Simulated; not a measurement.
# NiO2H2, PBE with spin-orbit coupling: a self-consistent calculation at fixed positions

Program: an electronic-structure code (development build), plane waves with its own PAW datasets. The cell is strained, with displaced atoms. It was generated, and needn't be a real material.

## Input

Lengths are in Å, energies in eV and positions fractional. Keys for the starting density, mixing and convergence are left out.

```yaml
crystal:
  lattice:
    - [3.046996, -0.006813, -0.010638]
    - [-1.529399, 2.663236, 0.008306]
    - [-0.015671, 0.005081, 4.524282]
  atoms:
    - { symbol: Ni, position: [0.011692, 0.009774, 0.993695], spin: 2, spin_axis: [-0.77461, -0.35801, -0.52135] }
    - { symbol: O, position: [0.381062, 0.711541, 0.23221] }
    - { symbol: O, position: [0.72222, 0.352507, 0.790613] }
    - { symbol: H, position: [0.363121, 0.670095, 0.44116] }
    - { symbol: H, position: [0.662483, 0.315831, 0.528635] }
kpoints:
  mp_grid: { grid: [7, 7, 4], shift: [0.5, 0.0, 0.5] }
magnetization:
  noncollinear: true
  spin_orbit: true
scf:
  occupations: { method: fermi_dirac }
hamiltonian:
  pseudopotentials: { kind: paw_fr }
  xc: pbe
basis:
  ecutwfc: 420
```

## Result

- Free energy: -7004.9414 eV per cell, -1400.9883 eV per atom (its zero depends on the PAW datasets)
- Energy extrapolated to zero smearing: -7004.9409 eV per cell
- Valence electrons: 32
- k-points at the start of the run: 196
- Spin: spinor wavefunctions
- Total spin moment of the cell: about (-1.5, -0.7, -1.0) μB

Electrons near each atom are the smooth valence density's integral over a sphere (radii in Å: Ni 1.38, O 0.95, H 0.66). The spheres may overlap, only waves up to 11 Å⁻¹ are summed, and the values aren't ionic charges. The spin moments are the program's own, under a smooth weight round each atom that overlaps its neighbours', so an atom can show some of a neighbour's spin and they needn't add up to the total.

| Atom | Electrons | Spin moment (x, y, z), μB |
|---|---|---|
| Ni 1 | 17.98 | -1.23, -0.57, -0.82 |
| O 2 | 5.90 | -0.21, -0.10, -0.14 |
| O 3 | 5.73 | -0.27, -0.13, -0.18 |
| H 4 | 1.11 | -0.09, -0.04, -0.06 |
| H 5 | 0.66 | -0.09, -0.04, -0.06 |

Long-wave Fourier components of the smooth valence density, as its integral over the cell times exp(-iG·r), in electrons:

| h k l | d, Å | Re | Im |
|---|---|---|---|
| 0 0 1 | 4.524 | 16.1 | 0.33 |
| 0 1 0 | 2.660 | 8.86 | -0.06 |
| 1 -1 0 | 2.649 | 7.52 | 0.52 |
| 1 0 0 | 2.639 | 8.39 | 0.32 |
| 0 1 1 | 2.295 | 17.7 | -1.74 |
| 1 -1 -1 | 2.293 | 5.33 | -0.34 |
| 0 1 -1 | 2.291 | 4.84 | -0.33 |
| 1 0 -1 | 2.284 | 17.4 | -2.81 |
| 1 -1 1 | 2.279 | 16.9 | -0.63 |
| 1 0 1 | 2.275 | 5.59 | 2.24 |
| 0 0 2 | 2.262 | 5.45 | 2.00 |
| 1 -1 -2 | 1.726 | 10.5 | -0.84 |
| 0 1 2 | 1.725 | 12.0 | -1.12 |
| 1 0 -2 | 1.722 | 12.1 | -1.87 |

This state isn't known to be the ground state.
